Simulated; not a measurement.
# Eu4B4Ge4, PBE: a self-consistent calculation at fixed positions

Program: an electronic-structure code (development build), plane waves with its own PAW datasets. The cell is a known structure type with other elements put in, then strained and with its atoms displaced. It was generated, and needn't be a real material.

## Input

Lengths are in Å, energies in eV and positions fractional. Keys for the starting density, mixing and convergence are left out.

```yaml
crystal:
  lattice:
    - [2.085808, 3.539891, -0.012325]
    - [-1.998876, 3.4897, -0.027798]
    - [0.065459, -0.097997, 16.844381]
  atoms:
    - { symbol: Eu, position: [0.000101, 0.999592, 0.999604] }
    - { symbol: Eu, position: [0.013625, 0.992185, 0.498004] }
    - { symbol: Eu, position: [0.000751, 0.003057, 0.248376] }
    - { symbol: Eu, position: [0.01406, 0.00935, 0.751949] }
    - { symbol: B, position: [0.673576, 0.654458, 0.146667] }
    - { symbol: B, position: [0.330536, 0.325679, 0.646217] }
    - { symbol: B, position: [0.67266, 0.657338, 0.356523] }
    - { symbol: B, position: [0.337879, 0.3324, 0.854727] }
    - { symbol: Ge, position: [0.332376, 0.32861, 0.112733] }
    - { symbol: Ge, position: [0.671881, 0.667808, 0.61479] }
    - { symbol: Ge, position: [0.341361, 0.329061, 0.38116] }
    - { symbol: Ge, position: [0.676907, 0.650451, 0.885985] }
kpoints:
  mp_grid: { grid: [5, 5, 1], shift: [0.0, 0.0, 0.5] }
magnetization:
  spin_polarized: false
scf:
  occupations: { method: fermi_dirac }
  lower_state_search: "off"
hamiltonian:
  pseudopotentials: { kind: paw }
  xc: pbe
basis:
  ecutwfc: 420
```

## Result

- Free energy: -52845.0978 eV per cell, -4403.7582 eV per atom (its zero depends on the PAW datasets)
- Energy extrapolated to zero smearing: -52843.4403 eV per cell
- Valence electrons: 136
- k-points at the start of the run: 13
- Spin: not polarised

Electrons near each atom are the smooth valence density's integral over a sphere (radii in Å: Eu 1.40, B 1.15, Ge 1.40). The spheres may overlap, only waves up to 11 Å⁻¹ are summed, and the values aren't ionic charges.

| Atom | Electrons |
|---|---|
| Eu 1 | 14.75 |
| Eu 2 | 14.75 |
| Eu 3 | 14.74 |
| Eu 4 | 14.72 |
| B 5 | 2.39 |
| B 6 | 2.39 |
| B 7 | 2.40 |
| B 8 | 2.40 |
| Ge 9 | 12.94 |
| Ge 10 | 12.92 |
| Ge 11 | 12.95 |
| Ge 12 | 12.95 |

Long-wave Fourier components of the smooth valence density, as its integral over the cell times exp(-iG·r), in electrons:

| h k l | d, Å | Re | Im |
|---|---|---|---|
| 0 0 1 | 16.843 | 0.74 | -0.33 |
| 0 0 2 | 8.422 | 3.77 | 0.67 |
| 0 0 3 | 5.614 | 0.34 | -0.08 |
| 0 0 4 | 4.211 | -1.53 | -0.65 |
| 1 0 0 | 3.569 | 19.9 | -1.16 |
| 1 1 0 | 3.514 | 18.9 | -2.39 |
| 0 1 0 | 3.494 | 18.5 | -1.31 |
| 1 0 1 | 3.493 | -17.8 | 1.26 |
| 1 0 -1 | 3.491 | 19.2 | -0.07 |
| 1 1 -1 | 3.448 | -20.2 | 0.35 |
| 1 1 1 | 3.432 | 20.8 | -0.10 |
| 0 1 -1 | 3.429 | 18.1 | -0.49 |
| 0 1 1 | 3.412 | -19.3 | -1.93 |
| 0 0 5 | 3.369 | 0.30 | 0.19 |

This state isn't known to be the ground state.
